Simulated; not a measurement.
# Co4As12, r2SCAN: a self-consistent calculation at fixed positions

Program: an electronic-structure code (development build), plane waves with its own PAW datasets. The cell is a slab in vacuum. It was generated, and needn't be a real material.

## Input

Lengths are in Å, energies in eV and positions fractional. Keys for the starting density, mixing and convergence are left out.

```yaml
crystal:
  lattice:
    - [7.25259, 0.0, 0.0]
    - [-2.411305, -6.815815, 0.0]
    - [0.0, 0.0, 18.877711]
  atoms:
    - { symbol: Co, position: [0.158411, 0.146688, 0.211657] }
    - { symbol: Co, position: [0.627861, 0.648799, 0.208448] }
    - { symbol: Co, position: [0.920978, 0.399618, 0.055447] }
    - { symbol: Co, position: [0.39903, 0.918383, 0.050582] }
    - { symbol: As, position: [0.874464, 0.218227, 0.161453] }
    - { symbol: As, position: [0.745646, 0.395947, 0.260179] }
    - { symbol: As, position: [0.468656, 0.10861, 0.264566] }
    - { symbol: As, position: [0.581311, 0.933389, 0.168263] }
    - { symbol: As, position: [0.322764, 0.17212, 0.109446] }
    - { symbol: As, position: [0.607887, 0.476857, 0.107929] }
    - { symbol: As, position: [0.493288, 0.628977, 0.013024] }
    - { symbol: As, position: [0.191342, 0.34375, 0.013479] }
    - { symbol: As, position: [0.019881, 0.834463, 0.208201] }
    - { symbol: As, position: [0.204156, 0.681571, 0.308529] }
    - { symbol: As, position: [0.307822, 0.524674, 0.200697] }
    - { symbol: As, position: [0.131635, 0.628501, 0.103478] }
kpoints:
  mp_grid: { grid: [3, 3, 1], shift: [0.0, 0.5, 0.0] }
magnetization:
  spin_polarized: false
scf:
  occupations: { method: fermi_dirac }
  lower_state_search: "off"
hamiltonian:
  pseudopotentials: { kind: paw }
  xc: r2scan
basis:
  ecutwfc: 500
```

## Result

- Free energy: -78894.0070 eV per cell, -4930.8754 eV per atom (its zero depends on the PAW datasets)
- Energy extrapolated to zero smearing: -78893.8466 eV per cell
- Valence electrons: 248
- k-points at the start of the run: 5
- Spin: not polarised

Electrons near each atom are the smooth valence density's integral over a sphere (radii in Å: Co 1.39, As 1.40). The spheres may overlap, only waves up to 11 Å⁻¹ are summed, and the values aren't ionic charges.

| Atom | Electrons |
|---|---|
| Co 1 | 16.97 |
| Co 2 | 17.01 |
| Co 3 | 17.00 |
| Co 4 | 16.42 |
| As 5 | 14.12 |
| As 6 | 14.02 |
| As 7 | 14.03 |
| As 8 | 14.16 |
| As 9 | 14.25 |
| As 10 | 14.24 |
| As 11 | 14.06 |
| As 12 | 14.12 |
| As 13 | 14.07 |
| As 14 | 13.70 |
| As 15 | 14.25 |
| As 16 | 14.35 |

Long-wave Fourier components of the smooth valence density, as its integral over the cell times exp(-iG·r), in electrons:

| h k l | d, Å | Re | Im |
|---|---|---|---|
| 0 0 1 | 18.878 | 120 | -171 |
| 0 0 2 | 9.439 | -41.7 | -109 |
| 1 0 0 | 6.837 | -20.8 | -31.1 |
| 0 1 0 | 6.816 | -29.8 | -5.48 |
| 1 0 1 | 6.429 | -25.6 | -7.07 |
| 1 0 -1 | 6.429 | -0.03 | -28.7 |
| 0 1 1 | 6.411 | -24.1 | 0.63 |
| 0 1 -1 | 6.411 | -19.7 | -19.1 |
| 0 0 3 | 6.293 | -24.9 | 2.26 |
| 1 -1 0 | 5.913 | -16.6 | 5.10 |
| 1 -1 1 | 5.643 | -12.1 | 28.2 |
| 1 -1 -1 | 5.643 | 7.86 | 8.15 |
| 1 0 2 | 5.537 | -5.36 | -6.43 |
| 1 0 -2 | 5.537 | 0.74 | -19.1 |

This state isn't known to be the ground state.
